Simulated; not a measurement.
# SeYb2, r2SCAN: a self-consistent calculation at fixed positions

Program: an electronic-structure code (development build), plane waves with its own PAW datasets. The cell is a known structure type with other elements put in, then strained and with its atoms displaced. It was generated, and needn't be a real material.

## Input

Lengths are in Å, energies in eV and positions fractional. Keys for the starting density, mixing and convergence are left out.

```yaml
crystal:
  lattice:
    - [0.074005, 3.526867, 3.494177]
    - [3.49669, 0.075587, 3.492595]
    - [3.395494, 3.424089, 0.176783]
  atoms:
    - { symbol: Se, position: [0.027004, 0.998345, 0.965355] }
    - { symbol: Yb, position: [0.234363, 0.176958, 0.299378] }
    - { symbol: Yb, position: [0.777801, 0.752599, 0.684808] }
kpoints:
  mp_grid: { grid: [5, 5, 5], shift: [0.0, 0.0, 0.0] }
magnetization:
  spin_polarized: false
scf:
  occupations: { method: tetrahedron }
  lower_state_search: standard
hamiltonian:
  pseudopotentials: { kind: paw }
  xc: r2scan
basis:
  ecutwfc: 500
```

## Result

- Free energy: -33092.1999 eV per cell, -11030.7333 eV per atom (its zero depends on the PAW datasets)
- Valence electrons: 64
- k-points at the start of the run: 63
- Spin: not polarised

Electrons near each atom are the smooth valence density's integral over a sphere (radii in Å: Se 1.40, Yb 1.40). The spheres may overlap, only waves up to 11 Å⁻¹ are summed, and the values aren't ionic charges.

| Atom | Electrons |
|---|---|
| Se 1 | 15.30 |
| Yb 2 | 22.21 |
| Yb 3 | 22.15 |

Long-wave Fourier components of the smooth valence density, as its integral over the cell times exp(-iG·r), in electrons:

| h k l | d, Å | Re | Im |
|---|---|---|---|
| 1 1 1 | 4.071 | 12.2 | 0.61 |
| 1 0 0 | 3.954 | 17.5 | -2.33 |
| 0 1 0 | 3.953 | 21.2 | 2.07 |
| 0 0 1 | 3.798 | -1.14 | 2.03 |
| 1 0 1 | 3.434 | -22.5 | 0.18 |
| 0 1 1 | 3.406 | -22.1 | -6.67 |
| 1 1 0 | 3.398 | -20.4 | -7.90 |
| 2 1 1 | 2.481 | 37.8 | 4.51 |
| 1 2 1 | 2.470 | 34.8 | 13.0 |
| 1 -1 0 | 2.430 | 36.8 | -9.01 |
| 1 1 2 | 2.406 | 34.5 | 10.0 |
| 0 1 -1 | 2.354 | 31.6 | 2.07 |
| 1 0 -1 | 2.346 | 32.8 | -5.58 |
| 2 2 1 | 2.110 | 16.9 | 3.01 |

This state isn't known to be the ground state.
